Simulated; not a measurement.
# Sr2Pd12Pb2, a composed functional: a self-consistent calculation at fixed positions

Program: an electronic-structure code (development build), plane waves with its own PAW datasets. The cell is a known structure type with other elements put in, at an estimated volume. It was generated, and needn't be a real material.

## Input

Lengths are in Å, energies in eV and positions fractional. Keys for the starting density, mixing and convergence are left out.

```yaml
crystal:
  lattice:
    - [5.485758, 0.0, 0.0]
    - [0.0, 5.485758, 0.0]
    - [0.0, 0.0, 9.43424]
  atoms:
    - { symbol: Sr, position: [0.0, 0.0, 0.0] }
    - { symbol: Sr, position: [0.0, 0.0, 0.5] }
    - { symbol: Pd, position: [0.196, 0.196, 0.25] }
    - { symbol: Pd, position: [0.804, 0.196, 0.75] }
    - { symbol: Pd, position: [0.804, 0.804, 0.25] }
    - { symbol: Pd, position: [0.196, 0.804, 0.75] }
    - { symbol: Pd, position: [0.804, 0.804, 0.75] }
    - { symbol: Pd, position: [0.196, 0.804, 0.25] }
    - { symbol: Pd, position: [0.196, 0.196, 0.75] }
    - { symbol: Pd, position: [0.804, 0.196, 0.25] }
    - { symbol: Pd, position: [0.0, 0.5, 0.5] }
    - { symbol: Pd, position: [0.5, 0.0, 0.0] }
    - { symbol: Pd, position: [0.5, 0.5, 0.0] }
    - { symbol: Pd, position: [0.5, 0.5, 0.5] }
    - { symbol: Pb, position: [0.5, 0.5, 0.25] }
    - { symbol: Pb, position: [0.5, 0.5, 0.75] }
kpoints:
  mp_grid: { grid: [4, 4, 2], shift: [0.5, 0.5, 0.5] }
magnetization:
  spin_polarized: false
scf:
  occupations: { method: fermi_dirac, width: 0.1063 }
  lower_state_search: "off"
hamiltonian:
  pseudopotentials: { kind: paw }
  xc:
    exchange: { pbe: { weight: 1.0, kappa: 0.491, mu: 0.1315 } }
    correlation: lda
basis:
  ecutwfc: 420
```

## Result

- Free energy: -114156.3980 eV per cell, -7134.7749 eV per atom (its zero depends on the PAW datasets)
- Energy extrapolated to zero smearing: -114156.2795 eV per cell
- Valence electrons: 264
- k-points at the start of the run: 3
- Spin: not polarised

Electrons near each atom are the smooth valence density's integral over a sphere (radii in Å: Sr 1.40, Pd 1.40, Pb 1.40). The spheres may overlap, only waves up to 11 Å⁻¹ are summed, and the values aren't ionic charges.

| Atom | Electrons |
|---|---|
| Sr 1 | 8.48 |
| Sr 2 | 8.48 |
| Pd 3 | 18.25 |
| Pd 4 | 18.25 |
| Pd 5 | 18.25 |
| Pd 6 | 18.25 |
| Pd 7 | 18.25 |
| Pd 8 | 18.25 |
| Pd 9 | 18.25 |
| Pd 10 | 18.25 |
| Pd 11 | 17.28 |
| Pd 12 | 17.28 |
| Pd 13 | 17.62 |
| Pd 14 | 17.62 |
| Pb 15 | 13.11 |
| Pb 16 | 13.11 |

Long-wave Fourier components of the smooth valence density, as its integral over the cell times exp(-iG·r), in electrons:

| h k l | d, Å | Re | Im |
|---|---|---|---|
| 0 1 0 | 5.486 | 2.97 | 0.00 |
| 1 0 0 | 5.486 | 2.97 | 0.00 |
| 0 1 1 | 4.742 | 30.1 | 0.00 |
| 0 1 -1 | 4.742 | 30.1 | 0.00 |
| 1 0 1 | 4.742 | -30.1 | 0.00 |
| 1 0 -1 | 4.742 | -30.1 | 0.00 |
| 0 0 2 | 4.717 | -66.7 | 0.00 |
| 1 1 0 | 3.879 | 43.0 | 0.00 |
| 1 -1 0 | 3.879 | 43.0 | 0.00 |
| 0 1 2 | 3.577 | -32.6 | 0.00 |
| 0 1 -2 | 3.577 | -32.6 | 0.00 |
| 1 0 2 | 3.577 | -32.6 | 0.00 |
| 1 0 -2 | 3.577 | -32.6 | 0.00 |
| 1 1 2 | 2.996 | -16.0 | 0.00 |

This state isn't known to be the ground state.
